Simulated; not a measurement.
# Cr2S2Ti3, revPBE with spin-orbit coupling: a self-consistent calculation at fixed positions

Program: an electronic-structure code (development build), plane waves with its own PAW datasets. The cell is a known structure type with other elements put in, at an estimated volume. It was generated, and needn't be a real material.

## Input

Lengths are in Å, energies in eV and positions fractional. Keys for the starting density, mixing and convergence are left out.

```yaml
crystal:
  lattice:
    - [2.63572719, 1.5217366, 4.24366486]
    - [-2.63572719, 1.5217366, 4.24366486]
    - [0.0, -3.0434732, 4.24366486]
  atoms:
    - { symbol: Cr, position: [0.5, 0.5, 0.5], spin: 3, spin_axis: [0.0, -0.58279, 0.81262] }
    - { symbol: S, position: [0.2178, 0.2178, 0.2178] }
    - { symbol: S, position: [0.7822, 0.7822, 0.7822] }
    - { symbol: Ti, position: [0.5, 0.5, 0.0], spin: -1, spin_axis: [0.0, -0.58279, 0.81262] }
    - { symbol: Ti, position: [0.0, 0.5, 0.5], spin: 1, spin_axis: [0.0, -0.58279, 0.81262] }
    - { symbol: Ti, position: [0.5, 0.0, 0.5], spin: -1, spin_axis: [0.0, -0.58279, 0.81262] }
    - { symbol: Cr, position: [0.0, 0.0, 0.0], spin: 3, spin_axis: [0.0, -0.58279, 0.81262] }
kpoints:
  mp_grid: { grid: [4, 4, 4], shift: [0.0, 0.0, 0.0] }
magnetization:
  noncollinear: true
  spin_orbit: true
scf:
  occupations: { method: cold, width: 0.0563 }
hamiltonian:
  pseudopotentials: { kind: paw_fr }
  xc: revpbe
basis:
  ecutwfc: 420
```

## Result

- Free energy: -16075.1224 eV per cell, -2296.4461 eV per atom (its zero depends on the PAW datasets)
- Energy extrapolated to zero smearing: -16075.1231 eV per cell
- Valence electrons: 76
- k-points at the start of the run: 36
- Spin: spinor wavefunctions
- Total spin moment of the cell: about (0.2, -4.1, 0.5) μB

Electrons near each atom are the smooth valence density's integral over a sphere (radii in Å: Cr 1.40, S 1.32, Ti 1.40). The spheres may overlap, only waves up to 11 Å⁻¹ are summed, and the values aren't ionic charges. The spin moments are the program's own, under a smooth weight round each atom that overlaps its neighbours', so an atom can show some of a neighbour's spin and they needn't add up to the total.

| Atom | Electrons | Spin moment (x, y, z), μB |
|---|---|---|
| Cr 1 | 13.32 | 0.12, -2.30, 0.25 |
| S 2 | 5.95 | 0.00, 0.00, 0.00 |
| S 3 | 5.95 | 0.00, 0.00, 0.00 |
| Ti 4 | 11.99 | -0.02, 0.31, -0.04 |
| Ti 5 | 11.99 | -0.02, 0.31, -0.03 |
| Ti 6 | 11.99 | -0.02, 0.31, -0.03 |
| Cr 7 | 13.32 | 0.12, -2.26, 0.26 |

Long-wave Fourier components of the smooth valence density, as its integral over the cell times exp(-iG·r), in electrons:

| h k l | d, Å | Re | Im |
|---|---|---|---|
| 0 1 0 | 4.297 | -7.67 | 0.00 |
| 1 0 0 | 4.297 | -7.67 | 0.00 |
| 0 0 1 | 4.297 | -7.67 | 0.00 |
| 1 1 1 | 4.244 | 23.2 | 0.00 |
| 0 1 1 | 3.710 | 6.14 | 0.00 |
| 1 0 1 | 3.710 | 6.14 | 0.00 |
| 1 1 0 | 3.710 | 6.14 | 0.00 |
| 1 -1 0 | 2.636 | 14.7 | 0.00 |
| 0 1 -1 | 2.636 | 14.7 | 0.00 |
| 1 0 -1 | 2.636 | 14.7 | 0.00 |
| 1 2 1 | 2.611 | 13.3 | 0.00 |
| 2 1 1 | 2.611 | 13.3 | 0.00 |
| 1 1 2 | 2.611 | 13.3 | 0.00 |
| 1 -1 1 | 2.247 | 17.0 | 0.00 |

A later search on this cell and these settings reached a lower state, so the state above isn't the ground state.
